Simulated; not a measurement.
# AuZn2Cu, a composed functional: a self-consistent calculation at fixed positions

Program: an electronic-structure code (development build), plane waves with its own PAW datasets. The cell matches entry 1510117 of the Crystallography Open Database, at 1.043 times its volume per atom.

## Input

Lengths are in Å, energies in eV and positions fractional. Keys for the starting density, mixing and convergence are left out.

```yaml
crystal:
  lattice:
    - [0.0, 3.09787121, 3.09787121]
    - [3.09787121, 0.0, 3.09787121]
    - [3.09787121, 3.09787121, 0.0]
  atoms:
    - { symbol: Au, position: [0.0, 0.0, 0.0], spin: 0.0 }
    - { symbol: Zn, position: [0.25, 0.25, 0.25], spin: 0.0 }
    - { symbol: Zn, position: [0.75, 0.75, 0.75], spin: 0.0 }
    - { symbol: Cu, position: [0.5, 0.5, 0.5], spin: 1.0 }
kpoints:
  mp_grid: { grid: [3, 3, 3], shift: [0, 0, 0] }
magnetization:
  spin_polarized: true
scf:
  occupations: { method: fermi_dirac }
hamiltonian:
  pseudopotentials: { kind: paw }
  xc:
    exchange: pbe
    correlation: pbe
    exx: { coeff: 0.418, omega: 0.125 }
basis:
  ecutwfc: 420
```

## Result

The hybrid ran on the mesh above. Its free energy and density were then corrected to a 5×5×5 mesh, by adding the change that a PBE run showed between the two meshes.

- Free energy: -26416.9418 eV per cell, -6604.2354 eV per atom (its zero depends on the PAW datasets)
- Valence electrons: 62
- k-points at the start of the run: 4
- Spin: collinear
- Total spin moment of the cell: about 0.3 μB

Electrons near each atom are the smooth valence density's integral over a sphere (radii in Å: Au 1.40, Zn 1.40, Cu 1.40). The spheres may overlap, only waves up to 11 Å⁻¹ are summed, and the values aren't ionic charges. The spin moments are the program's own, from other spheres that don't overlap.

| Atom | Electrons | Spin moment, μB |
|---|---|---|
| Au 1 | 17.95 | 0.03 |
| Zn 2 | 11.29 | 0.04 |
| Zn 3 | 11.29 | 0.04 |
| Cu 4 | 18.42 | 0.03 |

Long-wave Fourier components of the smooth valence density, as its integral over the cell times exp(-iG·r), in electrons:

| h k l | d, Å | Re | Im |
|---|---|---|---|
| 0 0 1 | 3.577 | -2.26 | 0.00 |
| 0 1 0 | 3.577 | -2.26 | 0.00 |
| 1 0 0 | 3.577 | -2.26 | 0.00 |
| 1 1 1 | 3.577 | -2.26 | 0.00 |
| 0 1 1 | 3.098 | 9.73 | 0.00 |
| 1 0 1 | 3.098 | 9.73 | 0.00 |
| 1 1 0 | 3.098 | 9.73 | 0.00 |
| 0 1 -1 | 2.191 | 34.2 | 0.00 |
| 1 0 -1 | 2.191 | 34.2 | 0.00 |
| 1 1 2 | 2.191 | 34.2 | 0.00 |
| 1 2 1 | 2.191 | 34.2 | 0.00 |
| 1 -1 0 | 2.191 | 34.2 | 0.00 |
| 2 1 1 | 2.191 | 34.2 | 0.00 |
| 0 1 2 | 1.868 | -4.67 | 0.00 |

This state isn't known to be the ground state.
